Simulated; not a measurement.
# Fe2Cl2O2, r2SCAN +U: a self-consistent calculation at fixed positions

Program: an electronic-structure code (development build), plane waves with its own PAW datasets. The cell matches entry 1010645 of the Crystallography Open Database, at 1.023 times its volume per atom.

## Input

Lengths are in Å, energies in eV and positions fractional. Keys for the starting density, mixing and convergence are left out.

```yaml
crystal:
  lattice:
    - [3.77866856, 0.0, 0.0]
    - [0.0, 7.70848387, 0.0]
    - [0.0, 0.0, 3.32522833]
  atoms:
    - { symbol: Fe, position: [0.0, 0.097, 0.5] }
    - { symbol: Fe, position: [0.5, 0.903, 0.0] }
    - { symbol: Cl, position: [0.0, 0.305, 0.0] }
    - { symbol: Cl, position: [0.5, 0.695, 0.5] }
    - { symbol: O, position: [0.0, 0.917, 0.0] }
    - { symbol: O, position: [0.5, 0.083, 0.5] }
kpoints:
  mp_grid: { grid: [5, 3, 5], shift: [0.0, 0.5, 0.0] }
magnetization:
  spin_polarized: true
scf:
  occupations: { method: fermi_dirac, width: 0.0554 }
hamiltonian:
  pseudopotentials: { kind: paw }
  xc: r2scan
  hubbard: { projectors: atomic, sites: [{ species: Fe, l: d, u_eff: 6.26 }] }
basis:
  ecutwfc: 500
```

## Result

- Free energy: -12272.9837 eV per cell, -2045.4973 eV per atom (its zero depends on the PAW datasets)
- Energy extrapolated to zero smearing: -12272.9837 eV per cell
- Valence electrons: 58
- k-points at the start of the run: 18
- Spin: collinear
- Total spin moment of the cell: about 10.0 μB

Electrons near each atom are the smooth valence density's integral over a sphere (radii in Å: Fe 1.40, Cl 1.28, O 0.95). The spheres may overlap, only waves up to 11 Å⁻¹ are summed, and the values aren't ionic charges. The spin moments are the program's own, from other spheres that don't overlap.

| Atom | Electrons | Spin moment, μB |
|---|---|---|
| Fe 1 | 15.80 | 3.90 |
| Fe 2 | 15.80 | 3.90 |
| Cl 3 | 6.32 | 0.21 |
| Cl 4 | 6.32 | 0.21 |
| O 5 | 5.82 | 0.37 |
| O 6 | 5.82 | 0.37 |

Long-wave Fourier components of the smooth valence density, as its integral over the cell times exp(-iG·r), in electrons:

| h k l | d, Å | Re | Im |
|---|---|---|---|
| 0 1 0 | 7.708 | 30.0 | 0.00 |
| 0 2 0 | 3.854 | 6.50 | 0.00 |
| 1 1 0 | 3.393 | 0.00 | -16.3 |
| 1 -1 0 | 3.393 | 0.00 | 16.3 |
| 0 1 1 | 3.053 | 0.00 | 10.5 |
| 0 1 -1 | 3.053 | 0.00 | 10.5 |
| 1 2 0 | 2.698 | 0.00 | -8.78 |
| 1 -2 0 | 2.698 | 0.00 | 8.78 |
| 0 3 0 | 2.570 | -0.52 | 0.00 |
| 0 2 1 | 2.518 | 0.00 | 28.9 |
| 0 2 -1 | 2.518 | 0.00 | 28.9 |
| 1 0 1 | 2.496 | -6.84 | 0.00 |
| 1 0 -1 | 2.496 | -6.84 | 0.00 |
| 1 1 1 | 2.375 | -10.7 | 0.00 |

This state isn't known to be the ground state.
